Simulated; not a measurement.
# KF6RhRb2, a composed functional: a self-consistent calculation at fixed positions

Program: an electronic-structure code (development build), plane waves with its own PAW datasets. The cell is strained, with displaced atoms. It was generated, and needn't be a real material.

## Input

Lengths are in Å, energies in eV and positions fractional. Keys for the starting density, mixing and convergence are left out.

```yaml
crystal:
  lattice:
    - [-0.084795, 4.522597, 4.540228]
    - [4.427574, 0.083973, 4.371461]
    - [4.597621, 4.523877, -0.086074]
  atoms:
    - { symbol: K, position: [0.50674, 0.50798, 0.511674] }
    - { symbol: F, position: [0.769159, 0.203991, 0.222216] }
    - { symbol: F, position: [0.227456, 0.77514, 0.219518] }
    - { symbol: F, position: [0.244808, 0.777509, 0.761772] }
    - { symbol: F, position: [0.783501, 0.24166, 0.765627] }
    - { symbol: F, position: [0.214555, 0.216793, 0.800571] }
    - { symbol: F, position: [0.794753, 0.742438, 0.229723] }
    - { symbol: Rh, position: [0.001355, 0.999282, 0.968969] }
    - { symbol: Rb, position: [0.242183, 0.255172, 0.268655] }
    - { symbol: Rb, position: [0.78236, 0.758688, 0.731415] }
kpoints:
  mp_grid: { grid: [2, 2, 2], shift: [0, 0, 0] }
magnetization:
  spin_polarized: false
scf:
  occupations: { method: fermi_dirac }
hamiltonian:
  pseudopotentials: { kind: paw }
  xc:
    exchange: pbe
    correlation: pbe
    exx: { coeff: 0.482, omega: 0.196 }
basis:
  ecutwfc: 420
```

## Result

The hybrid ran on the mesh above. Its free energy and density were then corrected to a 4×4×4 mesh, by adding the change that a PBE run showed between the two meshes.

- Free energy: -19346.4395 eV per cell, -1934.6440 eV per atom (its zero depends on the PAW datasets)
- Valence electrons: 86
- k-points at the start of the run: 8
- Spin: not polarised

Electrons near each atom are the smooth valence density's integral over a sphere (radii in Å: K 1.40, F 0.96, Rh 1.40, Rb 1.40). The spheres may overlap, only waves up to 11 Å⁻¹ are summed, and the values aren't ionic charges.

| Atom | Electrons |
|---|---|
| K 1 | 7.94 |
| F 2 | 6.74 |
| F 3 | 6.74 |
| F 4 | 6.79 |
| F 5 | 6.82 |
| F 6 | 6.78 |
| F 7 | 6.76 |
| Rh 8 | 16.36 |
| Rb 9 | 7.45 |
| Rb 10 | 7.44 |

Long-wave Fourier components of the smooth valence density, as its integral over the cell times exp(-iG·r), in electrons:

| h k l | d, Å | Re | Im |
|---|---|---|---|
| 0 0 1 | 5.305 | 11.6 | 2.99 |
| 1 0 0 | 5.304 | 15.3 | -0.17 |
| 1 1 1 | 5.175 | 14.4 | 3.89 |
| 0 1 0 | 5.047 | 12.4 | 0.69 |
| 0 1 1 | 4.549 | 21.2 | 1.38 |
| 1 1 0 | 4.493 | 21.4 | -1.35 |
| 1 0 1 | 4.480 | 20.9 | 0.95 |
| 1 0 -1 | 3.291 | 15.3 | -3.33 |
| 1 1 2 | 3.224 | 14.5 | -0.56 |
| 2 1 1 | 3.203 | 14.7 | 0.45 |
| 1 -1 0 | 3.161 | 14.3 | -1.26 |
| 0 1 -1 | 3.142 | 14.4 | -3.53 |
| 1 2 1 | 3.110 | 14.6 | -4.19 |
| 0 1 2 | 2.790 | 6.95 | 3.72 |

This state isn't known to be the ground state.
